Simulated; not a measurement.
# NBa2H, r2SCAN: a self-consistent calculation at fixed positions

Program: an electronic-structure code (development build), plane waves with its own PAW datasets. The cell is disordered. It was generated, and needn't be a real material.

## Input

Lengths are in Å, energies in eV and positions fractional. Keys for the starting density, mixing and convergence are left out.

```yaml
crystal:
  lattice:
    - [4.557097, 0.233756, -0.129295]
    - [0.823246, 4.264337, -0.308665]
    - [0.205096, 0.302478, 4.960645]
  atoms:
    - { symbol: "N", position: [0.579866, 0.876465, 0.219377] }
    - { symbol: Ba, position: [0.832133, 0.26388, 0.948839] }
    - { symbol: Ba, position: [0.261103, 0.522964, 0.453541] }
    - { symbol: H, position: [0.405892, 0.924521, 0.762756] }
kpoints:
  mp_grid: { grid: [4, 4, 4], shift: [0.5, 0.5, 0.5] }
magnetization:
  spin_polarized: false
scf:
  occupations: { method: fermi_dirac }
  lower_state_search: "off"
hamiltonian:
  pseudopotentials: { kind: paw }
  xc: r2scan
basis:
  ecutwfc: 500
```

## Result

- Free energy: -12329.5586 eV per cell, -3082.3896 eV per atom (its zero depends on the PAW datasets)
- Energy extrapolated to zero smearing: -12329.5369 eV per cell
- Valence electrons: 26
- k-points at the start of the run: 32
- Spin: not polarised

Electrons near each atom are the smooth valence density's integral over a sphere (radii in Å: N 1.02, Ba 1.40, H 0.66). The spheres may overlap, only waves up to 11 Å⁻¹ are summed, and the values aren't ionic charges.

| Atom | Electrons |
|---|---|
| N 1 | 4.53 |
| Ba 2 | 7.42 |
| Ba 3 | 7.43 |
| H 4 | 0.60 |

Long-wave Fourier components of the smooth valence density, as its integral over the cell times exp(-iG·r), in electrons:

| h k l | d, Å | Re | Im |
|---|---|---|---|
| 0 0 1 | 4.973 | 0.85 | -3.43 |
| 1 0 0 | 4.430 | -2.34 | 0.89 |
| 0 1 0 | 4.226 | -1.84 | -1.13 |
| 1 1 0 | 3.509 | 0.20 | -0.10 |
| 1 0 1 | 3.337 | 1.59 | 11.0 |
| 1 0 -1 | 3.280 | 1.35 | 4.16 |
| 0 1 -1 | 3.232 | 0.31 | -2.83 |
| 0 1 1 | 3.208 | 7.49 | -4.47 |
| 1 1 1 | 2.877 | 2.56 | -1.53 |
| 1 1 -1 | 2.857 | -0.07 | -8.24 |
| 1 -1 0 | 2.745 | -4.45 | 6.95 |
| 0 0 2 | 2.487 | 0.36 | 1.60 |
| 1 -1 1 | 2.419 | 1.09 | -1.16 |
| 1 -1 -1 | 2.388 | -4.53 | -0.25 |

This state isn't known to be the ground state.
